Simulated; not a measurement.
# Zn2P2Ca, LDA: a self-consistent calculation at fixed positions

Program: an electronic-structure code (development build), plane waves with its own PAW datasets. The cell is a known structure type with other elements put in, at an estimated volume, with no exact symmetry. It was generated, and needn't be a real material.

## Input

Lengths are in Å, energies in eV and positions fractional. Keys for the starting density, mixing and convergence are left out.

```yaml
crystal:
  lattice:
    - [1.94572738, 3.45051868, 0.02946099]
    - [-2.02994558, 3.49914175, 0.01761188]
    - [0.02005816, 0.04600952, 6.75345565]
  atoms:
    - { symbol: Zn, position: [0.354125, 0.31923, 0.635562] }
    - { symbol: Zn, position: [0.654158, 0.688886, 0.376784] }
    - { symbol: P, position: [0.336168, 0.329759, 0.260465] }
    - { symbol: P, position: [0.661902, 0.673923, 0.750128] }
    - { symbol: Ca, position: [0.984203, 0.009393, 0.99264] }
kpoints:
  mp_grid: { grid: [5, 5, 3], shift: [0.5, 0.0, 0.5] }
magnetization:
  spin_polarized: false
scf:
  occupations: { method: fermi_dirac }
  lower_state_search: "off"
hamiltonian:
  pseudopotentials: { kind: paw }
  xc: lda
basis:
  ecutwfc: 420
```

## Result

- Free energy: -9720.6475 eV per cell, -1944.1295 eV per atom (its zero depends on the PAW datasets)
- Energy extrapolated to zero smearing: -9720.6471 eV per cell
- Valence electrons: 44
- k-points at the start of the run: 38
- Spin: not polarised

Electrons near each atom are the smooth valence density's integral over a sphere (radii in Å: Zn 1.40, P 1.39, Ca 1.40). The spheres may overlap, only waves up to 11 Å⁻¹ are summed, and the values aren't ionic charges.

| Atom | Electrons |
|---|---|
| Zn 1 | 11.40 |
| Zn 2 | 11.39 |
| P 3 | 4.61 |
| P 4 | 4.66 |
| Ca 5 | 8.54 |

Long-wave Fourier components of the smooth valence density, as its integral over the cell times exp(-iG·r), in electrons:

| h k l | d, Å | Re | Im |
|---|---|---|---|
| 0 0 1 | 6.753 | -6.78 | 0.97 |
| 0 1 0 | 3.487 | -3.22 | -0.16 |
| 1 1 0 | 3.474 | -5.37 | 0.73 |
| 1 0 0 | 3.414 | -6.82 | 0.89 |
| 0 0 2 | 3.376 | 0.56 | 0.98 |
| 1 1 1 | 3.106 | 4.45 | 0.79 |
| 0 1 1 | 3.100 | 18.4 | -0.96 |
| 0 1 -1 | 3.096 | 2.48 | -0.61 |
| 1 1 -1 | 3.072 | 19.1 | -0.33 |
| 1 0 1 | 3.062 | 19.3 | -0.17 |
| 1 0 -1 | 3.032 | 5.72 | 0.40 |
| 1 1 2 | 2.438 | 18.6 | -1.15 |
| 0 1 2 | 2.427 | -7.55 | 1.43 |
| 0 1 -2 | 2.424 | 19.2 | 0.07 |

This state isn't known to be the ground state.
